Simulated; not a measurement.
# Te4Rb8O11, a composed functional: a self-consistent calculation at fixed positions

Program: an electronic-structure code (development build), plane waves with its own PAW datasets. The cell is a crystal's, with a point defect. It was generated, and needn't be a real material.

## Input

Lengths are in Å, energies in eV and positions fractional. Keys for the starting density, mixing and convergence are left out.

```yaml
crystal:
  lattice:
    - [-0.302665, 6.592814, 7.955495]
    - [5.422083, -3.271149, -0.248951]
    - [0.135732, 6.202229, -7.617578]
  atoms:
    - { symbol: Te, position: [0.327755, 0.669791, 0.000711] }
    - { symbol: Te, position: [0.817457, 0.670445, 0.480486] }
    - { symbol: Te, position: [0.155552, 0.312304, 0.507559] }
    - { symbol: Te, position: [0.639497, 0.300395, 0.001635] }
    - { symbol: Rb, position: [0.397489, 0.347009, 0.279849] }
    - { symbol: Rb, position: [0.900387, 0.353086, 0.790563] }
    - { symbol: Rb, position: [0.092804, 0.677053, 0.225578] }
    - { symbol: Rb, position: [0.589395, 0.63947, 0.731234] }
    - { symbol: O, position: [0.117253, 0.545186, 0.65685] }
    - { symbol: O, position: [0.608506, 0.52703, 0.155726] }
    - { symbol: O, position: [0.385002, 0.455951, 0.834266] }
    - { symbol: O, position: [0.894407, 0.48832, 0.34461] }
    - { symbol: Rb, position: [0.250564, 0.007463, 0.740688] }
    - { symbol: Rb, position: [0.753485, 0.992162, 0.254251] }
    - { symbol: Rb, position: [0.001829, 0.01364, 0.02012] }
    - { symbol: Rb, position: [0.50069, 0.992726, 0.50367] }
    - { symbol: O, position: [0.200225, 0.793646, 0.977879] }
    - { symbol: O, position: [0.708769, 0.806878, 0.481338] }
    - { symbol: O, position: [0.075298, 0.178271, 0.296546] }
    - { symbol: O, position: [0.581495, 0.19903, 0.797603] }
    - { symbol: O, position: [0.291041, 0.192834, 0.508625] }
    - { symbol: O, position: [0.812885, 0.186228, 0.016916] }
    - { symbol: O, position: [0.423584, 0.809064, 0.209164] }
kpoints:
  mp_grid: { grid: [2, 4, 2], shift: [0.0, 0.0, 0.5] }
magnetization:
  spin_polarized: false
scf:
  occupations: { method: fermi_dirac }
  lower_state_search: "off"
hamiltonian:
  pseudopotentials: { kind: paw }
  xc: { exchange: b88, correlation: vwn5 }
total_charge: -1
basis:
  ecutwfc: 420
```

## Result

- Free energy: -61154.5305 eV per cell, -2658.8926 eV per atom (its zero depends on the PAW datasets)
- Energy extrapolated to zero smearing: -61154.3775 eV per cell
- Valence electrons: 203
- k-points at the start of the run: 8
- Spin: not polarised

Electrons near each atom are the smooth valence density's integral over a sphere (radii in Å: Te 1.40, Rb 1.40, O 0.95). The spheres may overlap, only waves up to 11 Å⁻¹ are summed, and the values aren't ionic charges.

| Atom | Electrons |
|---|---|
| Te 1 | 14.81 |
| Te 2 | 15.03 |
| Te 3 | 14.81 |
| Te 4 | 14.60 |
| Rb 5 | 7.50 |
| Rb 6 | 7.49 |
| Rb 7 | 7.51 |
| Rb 8 | 7.51 |
| O 9 | 5.63 |
| O 10 | 5.67 |
| O 11 | 5.60 |
| O 12 | 5.60 |
| Rb 13 | 7.58 |
| Rb 14 | 7.55 |
| Rb 15 | 7.55 |
| Rb 16 | 7.53 |
| O 17 | 5.80 |
| O 18 | 5.95 |
| O 19 | 5.75 |
| O 20 | 5.78 |
| O 21 | 5.77 |
| O 22 | 5.59 |
| O 23 | 5.74 |

Long-wave Fourier components of the smooth valence density, as its integral over the cell times exp(-iG·r), in electrons:

| h k l | d, Å | Re | Im |
|---|---|---|---|
| 1 0 0 | 8.963 | -5.96 | -4.03 |
| 0 0 1 | 8.850 | 1.41 | -7.97 |
| 1 0 -1 | 7.769 | -25.1 | 6.66 |
| 1 -1 0 | 6.011 | -0.86 | 2.99 |
| 0 1 -1 | 5.701 | -8.27 | 3.71 |
| 1 -1 1 | 5.552 | -25.8 | -6.87 |
| 1 0 1 | 5.434 | -9.18 | -7.53 |
| 0 1 0 | 5.372 | -17.9 | -6.06 |
| 2 0 -1 | 4.700 | -0.63 | 5.61 |
| 2 -1 0 | 4.683 | 14.5 | 5.77 |
| 1 0 -2 | 4.651 | 9.95 | -0.21 |
| 1 -1 -1 | 4.543 | -34.2 | 6.55 |
| 2 0 0 | 4.482 | -17.7 | -7.37 |
| 0 0 2 | 4.425 | 23.4 | 5.06 |

This state isn't known to be the ground state.
